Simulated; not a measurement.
# Ga4P4Li3F3, r2SCAN: a self-consistent calculation at fixed positions

Program: an electronic-structure code (development build), plane waves with its own PAW datasets. The cell is a stack of two films. It was generated, and needn't be a real material.

## Input

Lengths are in Å, energies in eV and positions fractional. Keys for the starting density, mixing and convergence are left out.

```yaml
crystal:
  lattice:
    - [3.414003, 0.009414, -0.000469]
    - [-1.715154, -2.999314, -0.006112]
    - [-0.003162, 0.049374, 23.508366]
  atoms:
    - { symbol: Ga, position: [0.42298, 0.744126, 0.168258] }
    - { symbol: Ga, position: [0.063911, 0.015403, 0.35003] }
    - { symbol: Ga, position: [0.811596, 0.387529, 0.528092] }
    - { symbol: Ga, position: [0.39448, 0.717077, 0.717404] }
    - { symbol: P, position: [0.426064, 0.68628, 0.028897] }
    - { symbol: P, position: [0.176308, 0.033463, 0.202924] }
    - { symbol: P, position: [0.75084, 0.422564, 0.390666] }
    - { symbol: P, position: [0.450523, 0.703398, 0.577022] }
    - { symbol: Li, position: [0.497386, 0.432, 0.809281] }
    - { symbol: Li, position: [0.157983, 0.823173, 0.887985] }
    - { symbol: Li, position: [0.79367, 0.134068, 0.961261] }
    - { symbol: F, position: [0.120808, 0.78283, 0.771558] }
    - { symbol: F, position: [0.807824, 0.097566, 0.845143] }
    - { symbol: F, position: [0.433105, 0.44023, 0.921346] }
kpoints:
  mp_grid: { grid: [6, 6, 1], shift: [0.0, 0.0, 0.5] }
magnetization:
  spin_polarized: false
scf:
  occupations: { method: fermi_dirac, width: 0.0126 }
  lower_state_search: "off"
hamiltonian:
  pseudopotentials: { kind: paw }
  xc: r2scan
basis:
  ecutwfc: 500
```

## Result

- Free energy: -21241.3001 eV per cell, -1517.2357 eV per atom (its zero depends on the PAW datasets)
- Energy extrapolated to zero smearing: -21241.2985 eV per cell
- Valence electrons: 102
- k-points at the start of the run: 20
- Spin: not polarised

Electrons near each atom are the smooth valence density's integral over a sphere (radii in Å: Ga 1.40, P 1.39, Li 1.40, F 0.96). The spheres may overlap, only waves up to 11 Å⁻¹ are summed, and the values aren't ionic charges.

| Atom | Electrons |
|---|---|
| Ga 1 | 12.77 |
| Ga 2 | 12.49 |
| Ga 3 | 12.22 |
| Ga 4 | 12.66 |
| P 5 | 3.99 |
| P 6 | 5.34 |
| P 7 | 4.91 |
| P 8 | 4.60 |
| Li 9 | 3.00 |
| Li 10 | 2.97 |
| Li 11 | 3.10 |
| F 12 | 6.88 |
| F 13 | 6.75 |
| F 14 | 6.74 |

Long-wave Fourier components of the smooth valence density, as its integral over the cell times exp(-iG·r), in electrons:

| h k l | d, Å | Re | Im |
|---|---|---|---|
| 0 0 1 | 23.508 | -1.23 | 8.13 |
| 0 0 2 | 11.754 | -10.5 | 8.30 |
| 0 0 3 | 7.836 | -12.6 | -1.22 |
| 0 0 4 | 5.877 | -1.33 | 1.82 |
| 0 0 5 | 4.702 | 1.66 | 37.6 |
| 0 0 6 | 3.918 | 13.6 | -28.9 |
| 0 0 7 | 3.358 | -3.98 | -5.37 |
| 0 1 0 | 2.995 | -0.15 | 12.8 |
| 1 -1 0 | 2.973 | -6.00 | 10.1 |
| 0 1 -1 | 2.972 | 6.16 | 15.3 |
| 0 1 1 | 2.969 | -0.80 | -2.85 |
| 1 0 0 | 2.959 | -5.26 | -6.59 |
| 1 -1 1 | 2.950 | 1.32 | 1.69 |
| 1 -1 -1 | 2.949 | 8.97 | 21.3 |

This state isn't known to be the ground state.
